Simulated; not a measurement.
# Ni16W4, r2SCAN: a self-consistent calculation at fixed positions

Program: an electronic-structure code (development build), plane waves with its own PAW datasets. The cell is disordered. It was generated, and needn't be a real material.

## Input

Lengths are in Å, energies in eV and positions fractional. Keys for the starting density, mixing and convergence are left out.

```yaml
crystal:
  lattice:
    - [5.196513, 0.736051, 1.080065]
    - [0.955883, 5.96985, -0.710669]
    - [-4.182811, 0.014652, 6.840402]
  atoms:
    - { symbol: Ni, position: [0.76481, 0.02048, 0.178911] }
    - { symbol: Ni, position: [0.170361, 0.493293, 0.351067] }
    - { symbol: Ni, position: [0.978517, 0.543684, 0.745734] }
    - { symbol: Ni, position: [0.377682, 0.936497, 0.151993] }
    - { symbol: Ni, position: [0.794227, 0.902253, 0.682117] }
    - { symbol: Ni, position: [0.976994, 0.851536, 0.465437] }
    - { symbol: Ni, position: [0.116948, 0.706296, 0.141704] }
    - { symbol: Ni, position: [0.324456, 0.568041, 0.642992] }
    - { symbol: Ni, position: [0.601322, 0.118177, 0.451902] }
    - { symbol: Ni, position: [0.730791, 0.670911, 0.936888] }
    - { symbol: Ni, position: [0.753661, 0.67311, 0.217845] }
    - { symbol: Ni, position: [0.932108, 0.34721, 0.088464] }
    - { symbol: Ni, position: [0.714752, 0.330609, 0.786906] }
    - { symbol: Ni, position: [0.959162, 0.989057, 0.969789] }
    - { symbol: Ni, position: [0.448531, 0.008253, 0.915775] }
    - { symbol: Ni, position: [0.141201, 0.136957, 0.323584] }
    - { symbol: W, position: [0.806089, 0.416604, 0.43201] }
    - { symbol: W, position: [0.427285, 0.786737, 0.438248] }
    - { symbol: W, position: [0.433009, 0.410496, 0.02068] }
    - { symbol: W, position: [0.254937, 0.189981, 0.644583] }
kpoints:
  mp_grid: { grid: [4, 3, 3], shift: [0.5, 0.0, 0.0] }
magnetization:
  spin_polarized: false
scf:
  occupations: { method: fermi_dirac }
  lower_state_search: "off"
hamiltonian:
  pseudopotentials: { kind: paw }
  xc: r2scan
basis:
  ecutwfc: 500
```

## Result

- Free energy: -135101.1264 eV per cell, -6755.0563 eV per atom (its zero depends on the PAW datasets)
- Energy extrapolated to zero smearing: -135100.7394 eV per cell
- Valence electrons: 344
- k-points at the start of the run: 18
- Spin: not polarised

Electrons near each atom are the smooth valence density's integral over a sphere (radii in Å: Ni 1.38, W 1.40). The spheres may overlap, only waves up to 11 Å⁻¹ are summed, and the values aren't ionic charges.

| Atom | Electrons |
|---|---|
| Ni 1 | 18.55 |
| Ni 2 | 18.71 |
| Ni 3 | 18.23 |
| Ni 4 | 18.61 |
| Ni 5 | 18.19 |
| Ni 6 | 18.39 |
| Ni 7 | 18.67 |
| Ni 8 | 18.06 |
| Ni 9 | 18.33 |
| Ni 10 | 18.36 |
| Ni 11 | 18.90 |
| Ni 12 | 18.43 |
| Ni 13 | 18.08 |
| Ni 14 | 18.29 |
| Ni 15 | 18.20 |
| Ni 16 | 18.80 |
| W 17 | 12.68 |
| W 18 | 12.88 |
| W 19 | 12.28 |
| W 20 | 12.59 |

Long-wave Fourier components of the smooth valence density, as the integral over the cell of the density times exp(-iG·r), in electrons:

| h k l | d, Å | Re | Im |
|---|---|---|---|
| 0 0 1 | 7.520 | 10.0 | -26.8 |
| 0 1 0 | 5.842 | 13.1 | 20.0 |
| 1 0 0 | 4.928 | 29.5 | 26.2 |
| 0 1 -1 | 4.857 | -2.49 | 25.5 |
| 1 0 -1 | 4.846 | 16.8 | 38.6 |
| 0 1 1 | 4.403 | 16.3 | -14.4 |
| 1 1 -1 | 4.384 | 10.5 | -32.7 |
| 1 1 0 | 4.255 | -25.2 | 18.9 |
| 0 0 2 | 3.760 | -2.86 | -7.25 |
| 1 0 1 | 3.648 | -17.0 | 6.69 |
| 1 0 -2 | 3.550 | -6.99 | 5.02 |
| 1 1 -2 | 3.446 | 4.15 | 14.6 |
| 1 -1 0 | 3.416 | -16.0 | -0.47 |
| 0 1 -2 | 3.318 | 5.19 | -3.51 |

This state isn't known to be the ground state. Spin polarisation was switched off, and a magnetic state may lie much lower.
